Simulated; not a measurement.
# SmCl2H, r2SCAN: a self-consistent calculation at fixed positions

Program: an electronic-structure code (development build), plane waves with its own PAW datasets. The system is an isolated atom, molecule or cluster in a periodic box.

## Input

Lengths are in Å, energies in eV and positions fractional. Keys for the starting density, mixing and convergence are left out.

```yaml
crystal:
  lattice:
    - [11.488549, 0.0, 0.0]
    - [0.0, 13.167941, 0.0]
    - [0.0, 0.0, 13.423824]
  atoms:
    - { symbol: Sm, position: [0.585905458, 0.56546612, 0.506633614] }
    - { symbol: Cl, position: [0.58387892, 0.361282411, 0.480748369] }
    - { symbol: Cl, position: [0.414094542, 0.606764058, 0.645604293] }
    - { symbol: H, position: [0.516576913, 0.638717589, 0.354395707] }
kpoints:
  mp_grid: { grid: [1, 1, 1], shift: [0.0, 0.0, 0.0] }
magnetization:
  spin_polarized: false
scf:
  occupations: { method: fermi_dirac }
  lower_state_search: standard
hamiltonian:
  pseudopotentials: { kind: paw }
  xc: r2scan
basis:
  ecutwfc: 500
```

## Result

- Free energy: -10439.1806 eV per cell, -2609.7951 eV per atom (its zero depends on the PAW datasets)
- Energy extrapolated to zero smearing: -10439.0512 eV per cell
- Valence electrons: 31
- k-points at the start of the run: 1
- Spin: not polarised

Electrons near each atom are the smooth valence density's integral over a sphere (radii in Å: Sm 1.40, Cl 1.28, H 0.66). The spheres may overlap, only waves up to 11 Å⁻¹ are summed, and the values aren't ionic charges.

| Atom | Electrons |
|---|---|
| Sm 1 | 13.48 |
| Cl 2 | 6.17 |
| Cl 3 | 6.16 |
| H 4 | 0.55 |

Long-wave Fourier components of the smooth valence density, as its integral over the cell times exp(-iG·r), in electrons:

| h k l | d, Å | Re | Im |
|---|---|---|---|
| 0 0 1 | 13.424 | -26.6 | 4.41 |
| 0 1 0 | 13.168 | -24.2 | 5.63 |
| 1 0 0 | 11.489 | -25.7 | 7.29 |
| 0 1 1 | 9.400 | 17.4 | -7.12 |
| 0 1 -1 | 9.400 | 24.4 | 0.15 |
| 1 0 1 | 8.728 | 25.0 | -11.8 |
| 1 0 -1 | 8.728 | 19.0 | -4.84 |
| 1 1 0 | 8.657 | 21.9 | -10.8 |
| 1 -1 0 | 8.657 | 18.1 | -1.20 |
| 1 1 1 | 7.275 | -17.7 | 14.0 |
| 1 1 -1 | 7.275 | -19.0 | 5.58 |
| 1 -1 1 | 7.275 | -21.2 | 5.38 |
| 1 -1 -1 | 7.275 | -11.4 | 2.20 |
| 0 0 2 | 6.712 | 17.4 | -4.63 |

This state isn't known to be the ground state.
